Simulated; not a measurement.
# S8Bi8Cl8I, r2SCAN: a self-consistent calculation at fixed positions

Program: an electronic-structure code (development build), plane waves with its own PAW datasets. The cell is a crystal's, with a point defect. It was generated, and needn't be a real material. It carries a charge of -2 e.

## Input

Lengths are in Å, energies in eV and positions fractional. Keys for the starting density, mixing and convergence are left out.

```yaml
crystal:
  lattice:
    - [8.000421, -0.004505, 0.015821]
    - [-0.004645, 8.135479, 0.003897]
    - [0.020396, 0.004873, 10.159472]
  atoms:
    - { symbol: S, position: [0.833028, 0.163227, 0.950557] }
    - { symbol: S, position: [0.792994, 0.638153, 0.99554] }
    - { symbol: S, position: [0.646163, 0.354541, 0.481075] }
    - { symbol: S, position: [0.677163, 0.872507, 0.437742] }
    - { symbol: S, position: [0.348929, 0.13965, 0.55982] }
    - { symbol: S, position: [0.306217, 0.60233, 0.537889] }
    - { symbol: S, position: [0.173161, 0.377027, 0.0374] }
    - { symbol: S, position: [0.204808, 0.880084, 0.05231] }
    - { symbol: Bi, position: [0.135624, 0.130625, 0.905395] }
    - { symbol: Bi, position: [0.137913, 0.633641, 0.88151] }
    - { symbol: Bi, position: [0.37802, 0.382536, 0.36824] }
    - { symbol: Bi, position: [0.316871, 0.84606, 0.349376] }
    - { symbol: Bi, position: [0.635667, 0.120045, 0.627786] }
    - { symbol: Bi, position: [0.642322, 0.664279, 0.639841] }
    - { symbol: Bi, position: [0.851997, 0.364819, 0.131696] }
    - { symbol: Bi, position: [0.864171, 0.891368, 0.118405] }
    - { symbol: Cl, position: [0.527454, 0.159645, 0.223835] }
    - { symbol: Cl, position: [0.494375, 0.621764, 0.187919] }
    - { symbol: Cl, position: [0.958792, 0.388633, 0.651831] }
    - { symbol: Cl, position: [0.98301, 0.865127, 0.702054] }
    - { symbol: Cl, position: [0.999364, 0.125604, 0.339096] }
    - { symbol: Cl, position: [0.013407, 0.627125, 0.346253] }
    - { symbol: Cl, position: [0.464303, 0.365696, 0.822427] }
    - { symbol: Cl, position: [0.45701, 0.8695, 0.822352] }
    - { symbol: I, position: [0.013217, 0.8869, 0.468129] }
kpoints:
  mp_grid: { grid: [3, 3, 2], shift: [0.0, 0.0, 0.0] }
magnetization:
  spin_polarized: false
scf:
  occupations: { method: fermi_dirac }
  lower_state_search: "off"
hamiltonian:
  pseudopotentials: { kind: paw }
  xc: r2scan
total_charge: -2
basis:
  ecutwfc: 500
```

## Result

- Free energy: -122722.0777 eV per cell, -4908.8831 eV per atom (its zero depends on the PAW datasets)
- Energy extrapolated to zero smearing: -122721.9336 eV per cell
- Valence electrons: 243
- k-points at the start of the run: 10
- Spin: not polarised

Electrons near each atom are the smooth valence density's integral over a sphere (radii in Å: S 1.32, Bi 1.40, Cl 1.28, I 1.40). The spheres may overlap, only waves up to 11 Å⁻¹ are summed, and the values aren't ionic charges.

| Atom | Electrons |
|---|---|
| S 1 | 5.44 |
| S 2 | 5.32 |
| S 3 | 5.49 |
| S 4 | 5.29 |
| S 5 | 5.37 |
| S 6 | 5.29 |
| S 7 | 5.42 |
| S 8 | 5.31 |
| Bi 9 | 12.86 |
| Bi 10 | 12.64 |
| Bi 11 | 12.81 |
| Bi 12 | 12.69 |
| Bi 13 | 12.84 |
| Bi 14 | 12.56 |
| Bi 15 | 12.76 |
| Bi 16 | 12.75 |
| Cl 17 | 6.26 |
| Cl 18 | 6.22 |
| Cl 19 | 6.17 |
| Cl 20 | 6.33 |
| Cl 21 | 6.33 |
| Cl 22 | 6.32 |
| Cl 23 | 6.18 |
| Cl 24 | 6.19 |
| I 25 | 15.45 |

Long-wave Fourier components of the smooth valence density, as the integral over the cell of the density times exp(-iG·r), in electrons:

| h k l | d, Å | Re | Im |
|---|---|---|---|
| 0 0 1 | 10.159 | -13.9 | -7.15 |
| 0 1 0 | 8.136 | 11.3 | 10.7 |
| 1 0 0 | 8.000 | 15.1 | -2.63 |
| 0 1 1 | 6.353 | -8.00 | -10.1 |
| 0 1 -1 | 6.347 | -8.33 | -9.04 |
| 1 0 1 | 6.298 | 23.2 | -5.88 |
| 1 0 -1 | 6.273 | 28.3 | 2.56 |
| 1 -1 0 | 5.707 | 8.36 | -9.42 |
| 1 1 0 | 5.701 | 20.2 | 13.7 |
| 0 0 2 | 5.080 | 14.7 | 6.17 |
| 1 -1 1 | 4.981 | -8.09 | 8.65 |
| 1 1 1 | 4.979 | -7.34 | -28.7 |
| 1 -1 -1 | 4.971 | -3.01 | 12.5 |
| 1 1 -1 | 4.964 | -9.96 | -4.48 |

This state isn't known to be the ground state.
